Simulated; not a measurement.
# Ba2EuTeO6, r2SCAN: a self-consistent calculation at fixed positions

Program: an electronic-structure code (development build), plane waves with its own PAW datasets. The cell is a known structure type with other elements put in, then strained and with its atoms displaced. It was generated, and needn't be a real material.

## Input

Lengths are in Å, energies in eV and positions fractional. Keys for the starting density, mixing and convergence are left out.

```yaml
crystal:
  lattice:
    - [-0.041455, 4.258099, 4.239923]
    - [4.201122, -0.000185, 4.198653]
    - [4.187982, 4.203689, 0.012955]
  atoms:
    - { symbol: Ba, position: [0.253111, 0.254226, 0.247546] }
    - { symbol: Ba, position: [0.7524, 0.755768, 0.73811] }
    - { symbol: Eu, position: [0.992208, 0.007824, 0.002971] }
    - { symbol: Te, position: [0.514378, 0.503684, 0.487657] }
    - { symbol: O, position: [0.733354, 0.243716, 0.270998] }
    - { symbol: O, position: [0.286947, 0.7314, 0.255045] }
    - { symbol: O, position: [0.26129, 0.720608, 0.766089] }
    - { symbol: O, position: [0.714959, 0.25905, 0.735384] }
    - { symbol: O, position: [0.261242, 0.285015, 0.725993] }
    - { symbol: O, position: [0.722358, 0.727523, 0.270174] }
kpoints:
  mp_grid: { grid: [4, 4, 4], shift: [0.5, 0.0, 0.5] }
magnetization:
  spin_polarized: false
scf:
  occupations: { method: fermi_dirac, width: 0.0127 }
  lower_state_search: standard
hamiltonian:
  pseudopotentials: { kind: paw }
  xc: r2scan
basis:
  ecutwfc: 500
```

## Result

- Free energy: -31117.3471 eV per cell, -3111.7347 eV per atom (its zero depends on the PAW datasets)
- Energy extrapolated to zero smearing: -31117.3467 eV per cell
- Valence electrons: 89
- k-points at the start of the run: 32
- Spin: not polarised

Electrons near each atom are the smooth valence density's integral over a sphere (radii in Å: Ba 1.40, Eu 1.40, Te 1.40, O 0.95). The spheres may overlap, only waves up to 11 Å⁻¹ are summed, and the values aren't ionic charges.

| Atom | Electrons |
|---|---|
| Ba 1 | 7.35 |
| Ba 2 | 7.35 |
| Eu 3 | 15.10 |
| Te 4 | 15.25 |
| O 5 | 5.78 |
| O 6 | 5.77 |
| O 7 | 5.72 |
| O 8 | 5.80 |
| O 9 | 5.75 |
| O 10 | 5.86 |

Long-wave Fourier components of the smooth valence density, as its integral over the cell times exp(-iG·r), in electrons:

| h k l | d, Å | Re | Im |
|---|---|---|---|
| 1 0 0 | 4.925 | -3.95 | 1.58 |
| 0 1 0 | 4.861 | -2.83 | -0.42 |
| 1 1 1 | 4.861 | -2.80 | -0.01 |
| 0 0 1 | 4.841 | -1.83 | -1.15 |
| 1 0 1 | 4.231 | 23.8 | -0.71 |
| 0 1 1 | 4.215 | 23.4 | 0.03 |
| 1 1 0 | 4.213 | 23.7 | 0.75 |
| 1 -1 0 | 3.005 | 17.0 | 2.46 |
| 2 1 1 | 3.004 | 17.6 | -1.79 |
| 1 0 -1 | 2.989 | 16.6 | -3.17 |
| 1 2 1 | 2.970 | 16.8 | -1.67 |
| 1 1 2 | 2.967 | 16.6 | 0.83 |
| 0 1 -1 | 2.966 | 16.5 | 0.79 |
| 2 0 1 | 2.569 | 2.41 | 1.59 |

This state isn't known to be the ground state.
